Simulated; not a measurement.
# Hg2Bi2As2O9Si, PBE: a self-consistent calculation at fixed positions

Program: an electronic-structure code (development build), plane waves with its own PAW datasets. The cell is a crystal's, with a point defect. It was generated, and needn't be a real material.

## Input

Lengths are in Å, energies in eV and positions fractional. Keys for the starting density, mixing and convergence are left out.

```yaml
crystal:
  lattice:
    - [7.320916, 0.031452, -0.064668]
    - [-2.658472, 6.801954, -0.106031]
    - [-0.593779, -2.123697, 5.303466]
  atoms:
    - { symbol: Hg, position: [0.367387, 0.750113, 0.844083] }
    - { symbol: Hg, position: [0.614342, 0.27867, 0.172404] }
    - { symbol: Bi, position: [0.242461, 0.967775, 0.429951] }
    - { symbol: Bi, position: [0.771463, 0.032488, 0.588541] }
    - { symbol: As, position: [0.179097, 0.382762, 0.154529] }
    - { symbol: As, position: [0.816947, 0.63452, 0.858729] }
    - { symbol: O, position: [0.493443, 0.037451, 0.760286] }
    - { symbol: O, position: [0.494084, 0.941208, 0.223949] }
    - { symbol: O, position: [0.225067, 0.630422, 0.387277] }
    - { symbol: O, position: [0.753257, 0.32572, 0.536023] }
    - { symbol: O, position: [0.234524, 0.408679, 0.858177] }
    - { symbol: O, position: [0.778106, 0.585963, 0.145817] }
    - { symbol: O, position: [0.915854, 0.197533, 0.113948] }
    - { symbol: O, position: [0.077058, 0.793347, 0.929613] }
    - { symbol: O, position: [0.353777, 0.295379, 0.300551] }
    - { symbol: Si, position: [0.649786, 0.745488, 0.730225] }
kpoints:
  mp_grid: { grid: [3, 3, 4], shift: [0.0, 0.0, 0.0] }
magnetization:
  spin_polarized: false
scf:
  occupations: { method: fermi_dirac }
  lower_state_search: "off"
hamiltonian:
  pseudopotentials: { kind: paw }
  xc: pbe
basis:
  ecutwfc: 420
```

## Result

- Free energy: -67857.5929 eV per cell, -4241.0996 eV per atom (its zero depends on the PAW datasets)
- Energy extrapolated to zero smearing: -67857.5096 eV per cell
- Valence electrons: 158
- k-points at the start of the run: 19
- Spin: not polarised

Electrons near each atom are the smooth valence density's integral over a sphere (radii in Å: Hg 1.40, Bi 1.40, As 1.40, O 0.95, Si 1.40). The spheres may overlap, only waves up to 11 Å⁻¹ are summed, and the values aren't ionic charges.

| Atom | Electrons |
|---|---|
| Hg 1 | 18.83 |
| Hg 2 | 18.68 |
| Bi 3 | 12.52 |
| Bi 4 | 12.72 |
| As 5 | 15.24 |
| As 6 | 15.19 |
| O 7 | 5.61 |
| O 8 | 5.59 |
| O 9 | 5.69 |
| O 10 | 5.52 |
| O 11 | 5.55 |
| O 12 | 5.59 |
| O 13 | 5.54 |
| O 14 | 5.66 |
| O 15 | 5.62 |
| Si 16 | 4.36 |

Long-wave Fourier components of the smooth valence density, as its integral over the cell times exp(-iG·r), in electrons:

| h k l | d, Å | Re | Im |
|---|---|---|---|
| 1 0 0 | 6.599 | -16.0 | -3.53 |
| 0 1 0 | 6.277 | -1.10 | -1.45 |
| 1 -1 0 | 5.973 | -25.9 | -2.12 |
| 0 0 1 | 5.257 | 17.6 | -6.53 |
| 0 1 -1 | 5.131 | 14.4 | -1.42 |
| 1 0 -1 | 4.753 | 8.80 | -2.27 |
| 1 -1 1 | 4.244 | -9.12 | -2.45 |
| 1 1 -1 | 3.882 | -19.7 | -0.13 |
| 1 1 0 | 3.816 | 1.12 | 3.88 |
| 1 -1 -1 | 3.703 | 13.6 | 1.23 |
| 1 0 1 | 3.675 | -5.99 | 1.07 |
| 2 -1 0 | 3.613 | 41.7 | 6.16 |
| 1 -2 0 | 3.453 | -18.1 | 6.62 |
| 0 1 1 | 3.427 | -56.3 | 12.6 |

This state isn't known to be the ground state.
